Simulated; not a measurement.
# Zr2Cu, PBE: a self-consistent calculation at fixed positions

Program: an electronic-structure code (development build), plane waves with its own PAW datasets. The cell is a known structure type with other elements put in, then strained and with its atoms displaced. It was generated, and needn't be a real material.

## Input

Lengths are in Å, energies in eV and positions fractional. Keys for the starting density, mixing and convergence are left out.

```yaml
crystal:
  lattice:
    - [0.051632, 3.057775, -0.020913]
    - [3.151808, 0.051632, -0.003109]
    - [1.60718, 1.591434, -5.423567]
  atoms:
    - { symbol: Zr, position: [0.345635, 0.361415, 0.299852] }
    - { symbol: Zr, position: [0.690742, 0.656927, 0.684087] }
    - { symbol: Cu, position: [0.013357, 0.003448, 0.005164] }
kpoints:
  mp_grid: { grid: [6, 6, 4], shift: [0.0, 0.5, 0.5] }
magnetization:
  spin_polarized: false
scf:
  occupations: { method: fermi_dirac }
  lower_state_search: "off"
hamiltonian:
  pseudopotentials: { kind: paw }
  xc: pbe
basis:
  ecutwfc: 420
```

## Result

- Free energy: -14992.9565 eV per cell, -4997.6522 eV per atom (its zero depends on the PAW datasets)
- Energy extrapolated to zero smearing: -14992.9249 eV per cell
- Valence electrons: 43
- k-points at the start of the run: 72
- Spin: not polarised

Electrons near each atom are the smooth valence density's integral over a sphere (radii in Å: Zr 1.40, Cu 1.40). The spheres may overlap, only waves up to 11 Å⁻¹ are summed, and the values aren't ionic charges.

| Atom | Electrons |
|---|---|
| Zr 1 | 10.28 |
| Zr 2 | 10.21 |
| Cu 3 | 18.84 |

Long-wave Fourier components of the smooth valence density, as its integral over the cell times exp(-iG·r), in electrons:

| h k l | d, Å | Re | Im |
|---|---|---|---|
| 0 0 1 | 5.411 | 10.6 | -0.91 |
| 0 1 1 | 3.026 | 8.20 | -0.74 |
| 0 1 0 | 3.024 | 7.47 | 0.09 |
| 1 0 1 | 2.952 | 6.73 | -1.19 |
| 1 0 0 | 2.931 | 9.02 | -0.60 |
| 0 0 2 | 2.706 | 6.14 | -1.68 |
| 0 1 2 | 2.375 | 21.1 | -0.75 |
| 0 1 -1 | 2.371 | 20.9 | -0.74 |
| 1 0 2 | 2.348 | 20.4 | -1.99 |
| 1 0 -1 | 2.317 | 20.6 | -1.98 |
| 1 1 1 | 2.231 | 19.8 | -2.62 |
| 1 -1 0 | 2.158 | 19.2 | -1.15 |
| 1 1 2 | 2.071 | 9.57 | -1.84 |
| 1 1 0 | 2.055 | 8.72 | -0.74 |

This state isn't known to be the ground state.
